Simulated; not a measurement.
# Si4N4O2, a composed functional: a self-consistent calculation at fixed positions

Program: an electronic-structure code (development build), plane waves with its own PAW datasets. The cell is strained, with displaced atoms. It was generated, and needn't be a real material.

## Input

Lengths are in Å, energies in eV and positions fractional. Keys for the starting density, mixing and convergence are left out.

```yaml
crystal:
  lattice:
    - [4.530401, 2.793759, -0.067385]
    - [4.576441, -2.868302, -0.108746]
    - [0.096077, -0.03653, -4.950098]
  atoms:
    - { symbol: Si, position: [0.315527, 0.01946, 0.714287] }
    - { symbol: Si, position: [0.675161, 0.986391, 0.223061] }
    - { symbol: Si, position: [0.984914, 0.667937, 0.713093] }
    - { symbol: Si, position: [0.998205, 0.310878, 0.26617] }
    - { symbol: "N", position: [0.332119, 0.089924, 0.345212] }
    - { symbol: "N", position: [0.650693, 0.883183, 0.816842] }
    - { symbol: "N", position: [0.869295, 0.676557, 0.37088] }
    - { symbol: "N", position: [0.074397, 0.37478, 0.861916] }
    - { symbol: O, position: [0.237055, 0.779827, 0.737756] }
    - { symbol: O, position: [0.768492, 0.23445, 0.28036] }
kpoints:
  mp_grid: { grid: [4, 4, 4], shift: [0.0, 0.5, 0.5] }
magnetization:
  spin_polarized: false
scf:
  occupations: { method: fermi_dirac, width: 0.0891 }
  lower_state_search: "off"
hamiltonian:
  pseudopotentials: { kind: paw }
  xc: { exchange: r2scan, correlation: pbe }
basis:
  ecutwfc: 500
```

## Result

- Free energy: -5241.6763 eV per cell, -524.1676 eV per atom (its zero depends on the PAW datasets)
- Energy extrapolated to zero smearing: -5241.6763 eV per cell
- Valence electrons: 48
- k-points at the start of the run: 32
- Spin: not polarised

Electrons near each atom are the smooth valence density's integral over a sphere (radii in Å: Si 1.40, N 1.02, O 0.95). The spheres may overlap, only waves up to 11 Å⁻¹ are summed, and the values aren't ionic charges.

| Atom | Electrons |
|---|---|
| Si 1 | 5.97 |
| Si 2 | 5.29 |
| Si 3 | 6.02 |
| Si 4 | 6.13 |
| N 5 | 5.32 |
| N 6 | 5.22 |
| N 7 | 5.29 |
| N 8 | 5.20 |
| O 9 | 6.03 |
| O 10 | 6.12 |

Long-wave Fourier components of the smooth valence density, as its integral over the cell times exp(-iG·r), in electrons:

| h k l | d, Å | Re | Im |
|---|---|---|---|
| 0 0 1 | 4.947 | -3.19 | 0.70 |
| 0 1 0 | 4.842 | 5.80 | 1.27 |
| 1 0 0 | 4.773 | 5.63 | 1.11 |
| 1 1 0 | 4.550 | -9.94 | -2.24 |
| 0 1 1 | 3.518 | -12.5 | -2.20 |
| 1 0 1 | 3.449 | 9.37 | 0.07 |
| 1 0 -1 | 3.421 | -9.19 | -0.09 |
| 1 1 1 | 3.415 | -0.67 | -0.77 |
| 0 1 -1 | 3.405 | 9.43 | -0.90 |
| 1 1 -1 | 3.287 | -0.34 | 1.03 |
| 1 -1 0 | 2.830 | -8.88 | -0.26 |
| 1 2 0 | 2.692 | -3.87 | -2.00 |
| 2 1 0 | 2.656 | -5.32 | -1.00 |
| 0 0 2 | 2.474 | -13.2 | 11.4 |

This state isn't known to be the ground state.
